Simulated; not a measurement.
# SH2, PBE: a self-consistent calculation at fixed positions

Program: an electronic-structure code (development build), plane waves with its own PAW datasets. The system is an isolated atom, molecule or cluster in a periodic box.

## Input

Lengths are in Å, energies in eV and positions fractional. Keys for the starting density, mixing and convergence are left out.

```yaml
crystal:
  lattice:
    - [13.016918, 0.0, 0.0]
    - [0.0, 13.069452, 0.0]
    - [0.0, 0.0, 13.64051]
  atoms:
    - { symbol: S, position: [0.460722847, 0.489314731, 0.527100934] }
    - { symbol: H, position: [0.501470032, 0.458870924, 0.439660357] }
    - { symbol: H, position: [0.539277153, 0.541129076, 0.560339643] }
kpoints:
  mp_grid: { grid: [1, 1, 1], shift: [0.0, 0.0, 0.0] }
magnetization:
  spin_polarized: false
scf:
  occupations: { method: fixed }
  lower_state_search: "off"
hamiltonian:
  pseudopotentials: { kind: paw }
  xc: pbe
basis:
  ecutwfc: 420
```

## Result

- Free energy: -934.0340 eV per cell, -311.3447 eV per atom (its zero depends on the PAW datasets)
- Valence electrons: 8
- k-points at the start of the run: 1
- Spin: not polarised

Electrons near each atom are the smooth valence density's integral over a sphere (radii in Å: S 1.32, H 0.66). The spheres may overlap, only waves up to 11 Å⁻¹ are summed, and the values aren't ionic charges.

| Atom | Electrons |
|---|---|
| S 1 | 5.64 |
| H 2 | 0.73 |
| H 3 | 0.79 |

Long-wave Fourier components of the smooth valence density, as its integral over the cell times exp(-iG·r), in electrons:

| h k l | d, Å | Re | Im |
|---|---|---|---|
| 0 0 1 | 13.640 | -7.51 | 1.01 |
| 0 1 0 | 13.069 | -7.59 | -0.40 |
| 1 0 0 | 13.017 | -7.47 | -1.23 |
| 0 1 1 | 9.437 | 7.08 | -0.59 |
| 0 1 -1 | 9.437 | 7.16 | 1.33 |
| 1 0 1 | 9.417 | 7.17 | 0.24 |
| 1 0 -1 | 9.417 | 6.85 | 2.10 |
| 1 1 0 | 9.223 | 6.97 | 1.55 |
| 1 -1 0 | 9.223 | 7.19 | 0.79 |
| 1 1 1 | 7.640 | -6.65 | -0.63 |
| 1 1 -1 | 7.640 | -6.44 | -2.31 |
| 1 -1 1 | 7.640 | -6.95 | 0.15 |
| 1 -1 -1 | 7.640 | -6.55 | -1.68 |
| 0 0 2 | 6.820 | 6.18 | -1.76 |

This state isn't known to be the ground state.
